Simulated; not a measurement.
# Mg2Sb2Eu, r2SCAN: a self-consistent calculation at fixed positions

Program: an electronic-structure code (development build), plane waves with its own PAW datasets. The cell is strained, with displaced atoms. It was generated, and needn't be a real material.

## Input

Lengths are in Å, energies in eV and positions fractional. Keys for the starting density, mixing and convergence are left out.

```yaml
crystal:
  lattice:
    - [4.830042, 0.002665, 0.024375]
    - [-2.412713, 4.124781, 0.019071]
    - [0.0401, 0.059379, 7.839892]
  atoms:
    - { symbol: Mg, position: [0.337269, 0.684012, 0.62234] }
    - { symbol: Mg, position: [0.672837, 0.358185, 0.363513] }
    - { symbol: Sb, position: [0.664701, 0.34436, 0.751023] }
    - { symbol: Sb, position: [0.331483, 0.659668, 0.259805] }
    - { symbol: Eu, position: [0.999284, 0.995344, 0.004138] }
kpoints:
  mp_grid: { grid: [4, 4, 3], shift: [0.0, 0.5, 0.5] }
magnetization:
  spin_polarized: false
scf:
  occupations: { method: fermi_dirac }
  lower_state_search: standard
hamiltonian:
  pseudopotentials: { kind: paw }
  xc: r2scan
basis:
  ecutwfc: 500
```

## Result

- Free energy: -25627.9847 eV per cell, -5125.5969 eV per atom (its zero depends on the PAW datasets)
- Energy extrapolated to zero smearing: -25627.9060 eV per cell
- Valence electrons: 67
- k-points at the start of the run: 24
- Spin: not polarised

Electrons near each atom are the smooth valence density's integral over a sphere (radii in Å: Mg 1.40, Sb 1.40, Eu 1.40). The spheres may overlap, only waves up to 11 Å⁻¹ are summed, and the values aren't ionic charges.

| Atom | Electrons |
|---|---|
| Mg 1 | 8.80 |
| Mg 2 | 8.81 |
| Sb 3 | 13.22 |
| Sb 4 | 13.26 |
| Eu 5 | 14.66 |

Long-wave Fourier components of the smooth valence density, as its integral over the cell times exp(-iG·r), in electrons:

| h k l | d, Å | Re | Im |
|---|---|---|---|
| 0 0 1 | 7.839 | 1.75 | -0.92 |
| 1 0 0 | 4.170 | -6.98 | 0.17 |
| 1 -1 0 | 4.167 | -5.67 | -1.33 |
| 0 1 0 | 4.126 | -8.40 | 1.61 |
| 0 0 2 | 3.920 | -10.8 | 0.79 |
| 1 0 1 | 3.707 | 8.37 | 0.34 |
| 1 -1 1 | 3.681 | 25.5 | -1.43 |
| 1 -1 -1 | 3.677 | 7.73 | -0.24 |
| 0 1 1 | 3.674 | 25.0 | -0.42 |
| 1 0 -1 | 3.657 | 25.0 | 1.53 |
| 0 1 -1 | 3.628 | 8.84 | -2.37 |
| 1 0 2 | 2.880 | 7.11 | -1.65 |
| 0 1 2 | 2.863 | 30.0 | -1.47 |
| 1 -1 2 | 2.856 | 28.2 | 1.34 |

This state isn't known to be the ground state.
